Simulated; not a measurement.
# Bi4La2Au2, PBEsol: a self-consistent calculation at fixed positions

Program: an electronic-structure code (development build), plane waves with its own PAW datasets. The cell is strained, with displaced atoms. It was generated, and needn't be a real material.

## Input

Lengths are in Å, energies in eV and positions fractional. Keys for the starting density, mixing and convergence are left out.

```yaml
crystal:
  lattice:
    - [4.653562, -0.026807, 0.004729]
    - [-0.026807, 4.604928, -0.003662]
    - [0.010163, -0.00787, 9.895716]
  atoms:
    - { symbol: Bi, position: [0.267261, 0.281548, 0.815053] }
    - { symbol: Bi, position: [0.765621, 0.726876, 0.188777] }
    - { symbol: La, position: [0.746703, 0.659454, 0.761201] }
    - { symbol: La, position: [0.202508, 0.271539, 0.234619] }
    - { symbol: Bi, position: [0.767436, 0.223047, 0.516032] }
    - { symbol: Bi, position: [0.240468, 0.723011, 0.510822] }
    - { symbol: Au, position: [0.757843, 0.286487, 0.003433] }
    - { symbol: Au, position: [0.237842, 0.726556, 0.014181] }
kpoints:
  mp_grid: { grid: [4, 4, 2], shift: [0.0, 0.5, 0.0] }
magnetization:
  spin_polarized: false
scf:
  occupations: { method: methfessel_paxton, width: 0.0138 }
  lower_state_search: "off"
hamiltonian:
  pseudopotentials: { kind: paw }
  xc: pbesol
basis:
  ecutwfc: 420
```

## Result

- Free energy: -87308.5387 eV per cell, -10913.5673 eV per atom (its zero depends on the PAW datasets)
- Energy extrapolated to zero smearing: -87308.5387 eV per cell
- Valence electrons: 120
- k-points at the start of the run: 16
- Spin: not polarised

Electrons near each atom are the smooth valence density's integral over a sphere (radii in Å: Bi 1.40, La 1.40, Au 1.40). The spheres may overlap, only waves up to 11 Å⁻¹ are summed, and the values aren't ionic charges.

| Atom | Electrons |
|---|---|
| Bi 1 | 13.01 |
| Bi 2 | 13.01 |
| La 3 | 8.36 |
| La 4 | 8.28 |
| Bi 5 | 12.90 |
| Bi 6 | 12.89 |
| Au 7 | 17.92 |
| Au 8 | 17.90 |

Long-wave Fourier components of the smooth valence density, as its integral over the cell times exp(-iG·r), in electrons:

| h k l | d, Å | Re | Im |
|---|---|---|---|
| 0 0 1 | 9.896 | 20.7 | 0.26 |
| 0 0 2 | 4.948 | 23.4 | -7.33 |
| 1 0 0 | 4.653 | 5.62 | 0.31 |
| 0 1 0 | 4.605 | -14.2 | -0.67 |
| 1 0 1 | 4.214 | 5.94 | -4.20 |
| 1 0 -1 | 4.208 | -5.60 | 3.72 |
| 0 1 -1 | 4.177 | -16.2 | 2.41 |
| 0 1 1 | 4.172 | 1.87 | -3.03 |
| 1 0 2 | 3.393 | 11.7 | -2.58 |
| 1 0 -2 | 3.386 | -8.05 | 1.58 |
| 0 1 -2 | 3.373 | -11.5 | 0.69 |
| 0 1 2 | 3.368 | 12.7 | 0.15 |
| 0 0 3 | 3.299 | -10.4 | 0.60 |
| 1 -1 0 | 3.292 | -16.9 | 0.19 |

This state isn't known to be the ground state.
